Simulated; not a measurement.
# NiSnF6, PBE with spin-orbit coupling: a self-consistent calculation at fixed positions

Program: an electronic-structure code (development build), plane waves with its own PAW datasets. The cell matches entry 1537436 of the Crystallography Open Database, at 1.046 times its volume per atom.

## Input

Lengths are in Å, energies in eV and positions fractional. Keys for the starting density, mixing and convergence are left out.

```yaml
crystal:
  lattice:
    - [2.615193, 4.529644, 0.0]
    - [-2.615193, 4.529644, 0.0]
    - [-2.615193, 1.509878, 4.65747]
  atoms:
    - { symbol: Ni, position: [0.5, 0.0, 0.5], spin: 2, spin_axis: [-0.91543, -0.36772, 0.16361] }
    - { symbol: Sn, position: [0.0, 0.0, 0.0] }
    - { symbol: F, position: [0.421, 0.56, 0.249] }
    - { symbol: F, position: [0.019, 0.172, 0.249] }
    - { symbol: F, position: [0.809, 0.77, 0.249] }
    - { symbol: F, position: [0.579, 0.44, 0.751] }
    - { symbol: F, position: [0.981, 0.828, 0.751] }
    - { symbol: F, position: [0.191, 0.23, 0.751] }
kpoints:
  mp_grid: { grid: [4, 5, 4], shift: [0.5, 0.0, 0.5] }
magnetization:
  noncollinear: true
  spin_orbit: true
scf:
  occupations: { method: fermi_dirac, width: 0.0479 }
hamiltonian:
  pseudopotentials: { kind: paw_fr }
  xc: pbe
basis:
  ecutwfc: 420
```

## Result

- Free energy: -16715.1007 eV per cell, -2089.3876 eV per atom (its zero depends on the PAW datasets)
- Energy extrapolated to zero smearing: -16715.1007 eV per cell
- Valence electrons: 74
- k-points at the start of the run: 40
- Spin: spinor wavefunctions
- Total spin moment of the cell: about (-1.8, -0.7, 0.3) μB

Electrons near each atom are the smooth valence density's integral over a sphere (radii in Å: Ni 1.38, Sn 1.40, F 0.96). The spheres may overlap, only waves up to 11 Å⁻¹ are summed, and the values aren't ionic charges. The spin moments are the program's own, under a smooth weight round each atom that overlaps its neighbours', so an atom can show some of a neighbour's spin and they needn't add up to the total.

| Atom | Electrons | Spin moment (x, y, z), μB |
|---|---|---|
| Ni 1 | 16.44 | -1.51, -0.61, 0.27 |
| Sn 2 | 12.78 | -0.01, 0.00, 0.00 |
| F 3 | 6.68 | -0.05, -0.02, 0.01 |
| F 4 | 6.68 | -0.05, -0.02, 0.01 |
| F 5 | 6.68 | -0.05, -0.02, 0.01 |
| F 6 | 6.68 | -0.05, -0.02, 0.01 |
| F 7 | 6.68 | -0.05, -0.02, 0.01 |
| F 8 | 6.68 | -0.05, -0.02, 0.01 |

Long-wave Fourier components of the smooth valence density, as its integral over the cell times exp(-iG·r), in electrons:

| h k l | d, Å | Re | Im |
|---|---|---|---|
| 0 0 1 | 4.657 | -4.70 | 0.00 |
| 0 1 1 | 4.309 | 0.95 | 0.00 |
| 1 0 0 | 4.309 | 0.95 | 0.00 |
| 1 1 0 | 4.309 | 0.95 | 0.00 |
| 0 1 0 | 3.801 | 19.8 | 0.00 |
| 1 0 -1 | 3.801 | 19.8 | 0.00 |
| 1 1 1 | 3.801 | 19.8 | 0.00 |
| 1 1 -1 | 2.766 | 23.9 | 0.00 |
| 0 1 2 | 2.766 | 23.9 | 0.00 |
| 1 0 1 | 2.766 | 23.9 | 0.00 |
| 1 -1 -1 | 2.615 | 6.28 | 0.00 |
| 1 2 1 | 2.615 | 6.28 | 0.00 |
| 2 1 0 | 2.615 | 6.28 | 0.00 |
| 0 1 -1 | 2.378 | -9.89 | 0.00 |

This state isn't known to be the ground state.
